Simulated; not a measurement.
# PbTiO3, r2SCANh: a self-consistent calculation at fixed positions

Program: an electronic-structure code (development build), plane waves with its own PAW datasets. The cell matches entry 2107524 of the Crystallography Open Database, at 0.985 times its volume per atom.

## Input

Lengths are in Å, energies in eV and positions fractional. Keys for the starting density, mixing and convergence are left out.

```yaml
crystal:
  lattice:
    - [3.90146547, 0.0, 0.0]
    - [0.0, 3.90146547, 0.0]
    - [0.0, 0.0, 4.08195713]
  atoms:
    - { symbol: Pb, position: [0.0, 0.0, 0.0] }
    - { symbol: Ti, position: [0.5, 0.5, 0.5325] }
    - { symbol: O, position: [0.5, 0.5, 0.096] }
    - { symbol: O, position: [0.5, 0.0, 0.596] }
    - { symbol: O, position: [0.0, 0.5, 0.596] }
kpoints:
  mp_grid: { grid: [2, 2, 2], shift: [0, 0, 0] }
magnetization:
  spin_polarized: false
scf:
  occupations: { method: fermi_dirac, width: 0.0631 }
hamiltonian:
  pseudopotentials: { kind: paw }
  xc: r2scanh
basis:
  ecutwfc: 500
```

## Result

The hybrid ran on the mesh above. Its free energy and density were then corrected to a 5×5×5 mesh, by adding the change that an r2SCAN run showed between the two meshes.

- Free energy: -16133.7069 eV per cell, -3226.7414 eV per atom (its zero depends on the PAW datasets)
- Valence electrons: 44
- k-points at the start of the run: 6
- Spin: not polarised

Electrons near each atom are the smooth valence density's integral over a sphere (radii in Å: Pb 1.40, Ti 1.40, O 0.95). The spheres may overlap, only waves up to 11 Å⁻¹ are summed, and the values aren't ionic charges.

| Atom | Electrons |
|---|---|
| Pb 1 | 11.80 |
| Ti 2 | 11.99 |
| O 3 | 5.75 |
| O 4 | 5.76 |
| O 5 | 5.76 |

Long-wave Fourier components of the smooth valence density, as its integral over the cell times exp(-iG·r), in electrons:

| h k l | d, Å | Re | Im |
|---|---|---|---|
| 0 0 1 | 4.082 | -3.26 | 4.65 |
| 0 1 0 | 3.901 | -4.32 | 0.00 |
| 1 0 0 | 3.901 | -4.32 | 0.00 |
| 0 1 1 | 2.820 | 10.0 | 1.09 |
| 0 1 -1 | 2.820 | 10.0 | -1.09 |
| 1 0 1 | 2.820 | 10.0 | 1.09 |
| 1 0 -1 | 2.820 | 10.0 | -1.09 |
| 1 1 0 | 2.759 | 9.16 | 0.00 |
| 1 -1 0 | 2.759 | 9.16 | 0.00 |
| 1 1 1 | 2.286 | 8.82 | -5.08 |
| 1 1 -1 | 2.286 | 8.82 | 5.08 |
| 1 -1 1 | 2.286 | 8.82 | -5.08 |
| 1 -1 -1 | 2.286 | 8.82 | 5.08 |
| 0 0 2 | 2.041 | 12.3 | -10.8 |

This state isn't known to be the ground state.
